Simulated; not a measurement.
# Au6Ge2Sr2, PBE: a self-consistent calculation at fixed positions

Program: an electronic-structure code (development build), plane waves with its own PAW datasets. The cell is strained, with displaced atoms. It was generated, and needn't be a real material.

## Input

Lengths are in Å, energies in eV and positions fractional. Keys for the starting density, mixing and convergence are left out.

```yaml
crystal:
  lattice:
    - [6.199105, 0.059306, -0.139347]
    - [0.059306, 6.206931, -0.143164]
    - [-0.12203, -0.125373, 5.346218]
  atoms:
    - { symbol: Au, position: [0.988803, 0.517776, 0.505453] }
    - { symbol: Au, position: [0.988695, 0.011679, 0.498387] }
    - { symbol: Au, position: [0.489276, 0.010361, 0.506253] }
    - { symbol: Au, position: [0.490636, 0.512054, 0.503536] }
    - { symbol: Au, position: [0.261091, 0.250148, 0.811119] }
    - { symbol: Au, position: [0.730383, 0.748862, 0.187249] }
    - { symbol: Ge, position: [0.257898, 0.245274, 0.278977] }
    - { symbol: Ge, position: [0.75032, 0.75895, 0.729815] }
    - { symbol: Sr, position: [0.249768, 0.743471, 0.009027] }
    - { symbol: Sr, position: [0.741154, 0.245174, 0.004601] }
kpoints:
  mp_grid: { grid: [3, 3, 4], shift: [0.5, 0.5, 0.0] }
magnetization:
  spin_polarized: false
scf:
  occupations: { method: fermi_dirac }
  lower_state_search: "off"
hamiltonian:
  pseudopotentials: { kind: paw }
  xc: pbe
basis:
  ecutwfc: 420
```

## Result

- Free energy: -94578.5910 eV per cell, -9457.8591 eV per atom (its zero depends on the PAW datasets)
- Energy extrapolated to zero smearing: -94578.5467 eV per cell
- Valence electrons: 162
- k-points at the start of the run: 19
- Spin: not polarised

Electrons near each atom are the smooth valence density's integral over a sphere (radii in Å: Au 1.40, Ge 1.40, Sr 1.40). The spheres may overlap, only waves up to 11 Å⁻¹ are summed, and the values aren't ionic charges.

| Atom | Electrons |
|---|---|
| Au 1 | 17.98 |
| Au 2 | 17.96 |
| Au 3 | 18.08 |
| Au 4 | 18.01 |
| Au 5 | 18.05 |
| Au 6 | 18.03 |
| Ge 7 | 13.40 |
| Ge 8 | 13.42 |
| Sr 9 | 8.04 |
| Sr 10 | 8.04 |

Long-wave Fourier components of the smooth valence density, as its integral over the cell times exp(-iG·r), in electrons:

| h k l | d, Å | Re | Im |
|---|---|---|---|
| 0 1 0 | 6.201 | 0.93 | 0.80 |
| 1 0 0 | 6.194 | -4.29 | 0.17 |
| 0 0 1 | 5.338 | -41.1 | 0.91 |
| 1 1 0 | 4.421 | -39.7 | 1.16 |
| 1 -1 0 | 4.344 | 39.6 | 0.00 |
| 0 1 -1 | 4.141 | -5.17 | 0.04 |
| 1 0 -1 | 4.136 | -5.79 | -0.26 |
| 1 0 1 | 3.957 | 2.89 | 1.23 |
| 0 1 1 | 3.957 | 4.29 | 0.03 |
| 1 1 -1 | 3.518 | 6.83 | 1.50 |
| 1 -1 1 | 3.371 | -2.87 | 0.73 |
| 1 -1 -1 | 3.368 | -4.83 | 0.99 |
| 1 1 1 | 3.302 | 0.86 | -1.42 |
| 0 2 0 | 3.101 | -5.60 | -8.17 |

This state isn't known to be the ground state.
